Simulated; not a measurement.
# Mo2Cl8O2Ga2Na2As4K4, PBE: a self-consistent calculation at fixed positions

Program: an electronic-structure code (development build), plane waves with its own PAW datasets. The cell is a stack of two films. It was generated, and needn't be a real material.

## Input

Lengths are in Å, energies in eV and positions fractional. Keys for the starting density, mixing and convergence are left out.

```yaml
crystal:
  lattice:
    - [6.858999, 0.013846, -0.046903]
    - [-0.914747, 6.356364, -0.157965]
    - [-0.098971, -0.378846, 14.227319]
  atoms:
    - { symbol: Mo, position: [0.126315, 0.67479, 0.119787] }
    - { symbol: Mo, position: [0.572618, 0.453264, 0.32797] }
    - { symbol: Cl, position: [0.417644, 0.961143, 0.124501] }
    - { symbol: Cl, position: [0.266487, 0.165613, 0.325661] }
    - { symbol: Cl, position: [0.281214, 0.430409, 0.055036] }
    - { symbol: Cl, position: [0.413428, 0.701143, 0.396823] }
    - { symbol: O, position: [0.122088, 0.569399, 0.234217] }
    - { symbol: O, position: [0.567218, 0.5564, 0.217015] }
    - { symbol: Cl, position: [0.823981, 0.404731, 0.061593] }
    - { symbol: Cl, position: [0.859159, 0.711717, 0.386349] }
    - { symbol: Cl, position: [0.968301, 0.925775, 0.138714] }
    - { symbol: Cl, position: [0.732286, 0.21947, 0.31035] }
    - { symbol: Ga, position: [0.152174, 0.819404, 0.743093] }
    - { symbol: Ga, position: [0.665242, 0.821621, 0.738888] }
    - { symbol: Na, position: [0.66632, 0.313864, 0.74132] }
    - { symbol: Na, position: [0.149826, 0.30826, 0.740409] }
    - { symbol: As, position: [0.905601, 0.02198, 0.84041] }
    - { symbol: As, position: [0.904386, 0.6194, 0.640615] }
    - { symbol: As, position: [0.409962, 0.020088, 0.644557] }
    - { symbol: As, position: [0.409354, 0.61173, 0.833607] }
    - { symbol: K, position: [0.402262, 0.552, 0.561225] }
    - { symbol: K, position: [0.410466, 0.0689, 0.924308] }
    - { symbol: K, position: [0.90628, 0.558244, 0.91913] }
    - { symbol: K, position: [0.901251, 0.079591, 0.56624] }
kpoints:
  mp_grid: { grid: [3, 3, 2], shift: [0.0, 0.5, 0.0] }
magnetization:
  spin_polarized: false
scf:
  occupations: { method: fermi_dirac, width: 0.0725 }
  lower_state_search: "off"
hamiltonian:
  pseudopotentials: { kind: paw }
  xc: pbe
basis:
  ecutwfc: 420
```

## Result

- Free energy: -55806.7979 eV per cell, -2325.2832 eV per atom (its zero depends on the PAW datasets)
- Energy extrapolated to zero smearing: -55806.6405 eV per cell
- Valence electrons: 236
- k-points at the start of the run: 10
- Spin: not polarised

Electrons near each atom are the smooth valence density's integral over a sphere (radii in Å: Mo 1.40, Cl 1.28, O 0.95, Ga 1.40, Na 1.40, As 1.40, K 1.40). The spheres may overlap, only waves up to 11 Å⁻¹ are summed, and the values aren't ionic charges.

| Atom | Electrons |
|---|---|
| Mo 1 | 13.25 |
| Mo 2 | 13.48 |
| Cl 3 | 6.17 |
| Cl 4 | 6.13 |
| Cl 5 | 6.32 |
| Cl 6 | 6.33 |
| O 7 | 5.52 |
| O 8 | 5.57 |
| Cl 9 | 6.27 |
| Cl 10 | 6.18 |
| Cl 11 | 6.40 |
| Cl 12 | 6.52 |
| Ga 13 | 12.05 |
| Ga 14 | 12.11 |
| Na 15 | 8.42 |
| Na 16 | 8.42 |
| As 17 | 14.09 |
| As 18 | 14.07 |
| As 19 | 14.02 |
| As 20 | 14.00 |
| K 21 | 7.92 |
| K 22 | 7.85 |
| K 23 | 8.04 |
| K 24 | 7.83 |

Long-wave Fourier components of the smooth valence density, as its integral over the cell times exp(-iG·r), in electrons:

| h k l | d, Å | Re | Im |
|---|---|---|---|
| 0 0 1 | 14.212 | 4.83 | 37.3 |
| 0 0 2 | 7.106 | -54.0 | -9.91 |
| 1 0 0 | 6.790 | -2.98 | -3.88 |
| 0 1 0 | 6.352 | -15.5 | 29.3 |
| 1 0 -1 | 6.177 | 17.9 | -16.9 |
| 1 0 1 | 6.077 | 9.42 | -4.78 |
| 0 1 -1 | 5.915 | 9.10 | -25.0 |
| 0 1 1 | 5.689 | -11.7 | 27.3 |
| 1 -1 0 | 5.004 | -2.49 | -11.8 |
| 1 0 -2 | 4.962 | 19.2 | 13.6 |
| 0 1 -2 | 4.864 | -13.6 | -3.23 |
| 1 0 2 | 4.858 | -7.27 | -20.6 |
| 1 -1 1 | 4.759 | -23.7 | 4.59 |
| 0 0 3 | 4.737 | 11.0 | -18.1 |

This state isn't known to be the ground state.
